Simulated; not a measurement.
# Zn2Br4, r2SCAN: a self-consistent calculation at fixed positions

Program: an electronic-structure code (development build), plane waves with its own PAW datasets. The cell is strained, with displaced atoms. It was generated, and needn't be a real material.

## Input

Lengths are in Å, energies in eV and positions fractional. Keys for the starting density, mixing and convergence are left out.

```yaml
crystal:
  lattice:
    - [5.773083, 3.391103, -0.035958]
    - [-1.951931, 3.438856, 0.075807]
    - [-0.075218, -2.19658, 5.96389]
  atoms:
    - { symbol: Zn, position: [0.993345, 0.018952, 0.023315] }
    - { symbol: Zn, position: [0.472975, 0.564397, 0.003883] }
    - { symbol: Br, position: [0.133102, 0.390739, 0.767099] }
    - { symbol: Br, position: [0.611334, 0.854592, 0.774571] }
    - { symbol: Br, position: [0.403647, 0.145011, 0.269374] }
    - { symbol: Br, position: [0.868098, 0.662044, 0.2405] }
kpoints:
  mp_grid: { grid: [3, 5, 3], shift: [0.5, 0.5, 0.5] }
magnetization:
  spin_polarized: false
scf:
  occupations: { method: gaussian, width: 0.0112 }
  lower_state_search: "off"
hamiltonian:
  pseudopotentials: { kind: paw }
  xc: r2scan
basis:
  ecutwfc: 500
```

## Result

- Free energy: -17828.1578 eV per cell, -2971.3596 eV per atom (its zero depends on the PAW datasets)
- Energy extrapolated to zero smearing: -17828.1578 eV per cell
- Valence electrons: 52
- k-points at the start of the run: 23
- Spin: not polarised

Electrons near each atom are the smooth valence density's integral over a sphere (radii in Å: Zn 1.40, Br 1.40). The spheres may overlap, only waves up to 11 Å⁻¹ are summed, and the values aren't ionic charges.

| Atom | Electrons |
|---|---|
| Zn 1 | 10.85 |
| Zn 2 | 11.09 |
| Br 3 | 6.10 |
| Br 4 | 6.13 |
| Br 5 | 6.09 |
| Br 6 | 6.11 |

Long-wave Fourier components of the smooth valence density, as its integral over the cell times exp(-iG·r), in electrons:

| h k l | d, Å | Re | Im |
|---|---|---|---|
| 1 0 0 | 6.568 | -1.31 | -0.97 |
| 0 0 1 | 5.992 | 22.2 | -1.85 |
| 1 0 -1 | 4.928 | -0.88 | 0.38 |
| 1 0 1 | 4.053 | 1.56 | -1.59 |
| 0 1 0 | 3.797 | 0.39 | 3.50 |
| 0 1 -1 | 3.709 | 0.62 | 5.48 |
| 1 1 -1 | 3.348 | 14.8 | -1.30 |
| 1 -1 0 | 3.346 | 16.8 | 6.32 |
| 2 0 0 | 3.284 | 18.0 | 3.48 |
| 1 1 0 | 3.232 | 4.29 | -1.30 |
| 2 0 -1 | 3.148 | 4.11 | 4.69 |
| 1 -1 1 | 3.124 | 3.78 | 4.96 |
| 0 0 2 | 2.996 | 5.38 | -1.01 |
| 1 0 -2 | 2.950 | -0.24 | 1.77 |

This state isn't known to be the ground state.
